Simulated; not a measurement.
# NdH2O4Br, PBE +U: a self-consistent calculation at fixed positions

Program: an electronic-structure code (development build), plane waves with its own PAW datasets. The cell is a known structure type with other elements put in, at an estimated volume. It was generated, and needn't be a real material.

## Input

Lengths are in Å, energies in eV and positions fractional. Keys for the starting density, mixing and convergence are left out.

```yaml
crystal:
  lattice:
    - [3.40590636, 0.0, 0.0]
    - [0.0, 3.40590636, 0.0]
    - [0.0, 0.0, 7.99466612]
  atoms:
    - { symbol: Nd, position: [0.0, 0.0, 0.0], spin: 3.0 }
    - { symbol: H, position: [0.5, 0.5, 0.7242] }
    - { symbol: H, position: [0.5, 0.5, 0.2758] }
    - { symbol: O, position: [0.5, 0.0, 0.839] }
    - { symbol: O, position: [0.0, 0.5, 0.839] }
    - { symbol: O, position: [0.5, 0.0, 0.161] }
    - { symbol: O, position: [0.0, 0.5, 0.161] }
    - { symbol: Br, position: [0.0, 0.0, 0.5] }
kpoints:
  mp_grid: { grid: [5, 5, 3], shift: [0.5, 0.5, 0.5] }
magnetization:
  spin_polarized: true
scf:
  occupations: { method: fermi_dirac }
hamiltonian:
  pseudopotentials: { kind: paw }
  xc: pbe
  hubbard:
    projectors: all-electron-ortho-atomic
    sites: [{ species: Nd, l: f, u_eff: 6.95 }]
basis:
  ecutwfc: 420
```

## Result

- Free energy: -12402.5738 eV per cell, -1550.3217 eV per atom (its zero depends on the PAW datasets)
- Energy extrapolated to zero smearing: -12402.5124 eV per cell
- Valence electrons: 47
- k-points at the start of the run: 38 (the crystal's symmetry wasn't imposed)
- Spin: collinear
- Total spin moment of the cell: about -0.9 μB

Electrons near each atom are the smooth valence density's integral over a sphere (radii in Å: Nd 1.40, H 0.66, O 0.95, Br 1.40). The spheres may overlap, only waves up to 11 Å⁻¹ are summed, and the values aren't ionic charges. The spin moments are the program's own, from other spheres that don't overlap.

| Atom | Electrons | Spin moment, μB |
|---|---|---|
| Nd 1 | 12.38 | 2.30 |
| H 2 | 0.31 | 0.07 |
| H 3 | 0.31 | 0.07 |
| O 4 | 5.56 | -0.65 |
| O 5 | 5.56 | -0.65 |
| O 6 | 5.56 | -0.65 |
| O 7 | 5.56 | -0.65 |
| Br 8 | 5.80 | -0.60 |

Eigenvalues of the Hubbard occupation matrices (spin up; spin down):

- Nd 1 4f: 0.02 0.02 0.02 0.03 0.68 0.96 0.96; 0.02 0.02 0.02 0.03 0.03 0.03 0.07

Long-wave Fourier components of the smooth valence density, as its integral over the cell times exp(-iG·r), in electrons:

| h k l | d, Å | Re | Im |
|---|---|---|---|
| 0 0 1 | 7.995 | 18.0 | 0.00 |
| 0 0 2 | 3.997 | 2.85 | 0.00 |
| 0 1 0 | 3.406 | 10.1 | 0.00 |
| 1 0 0 | 3.406 | 10.1 | 0.00 |
| 0 1 1 | 3.133 | 3.98 | 0.00 |
| 0 1 -1 | 3.133 | 3.98 | 0.00 |
| 1 0 1 | 3.133 | 3.98 | 0.00 |
| 1 0 -1 | 3.133 | 3.98 | 0.00 |
| 0 0 3 | 2.665 | -12.4 | 0.00 |
| 0 1 2 | 2.592 | 8.00 | 0.00 |
| 0 1 -2 | 2.592 | 8.00 | 0.00 |
| 1 0 2 | 2.592 | 8.00 | 0.00 |
| 1 0 -2 | 2.592 | 8.00 | 0.00 |
| 1 1 0 | 2.408 | -8.05 | 0.00 |

This state isn't known to be the ground state. An open f shell has many self-consistent states, and a run often ends in a higher one.
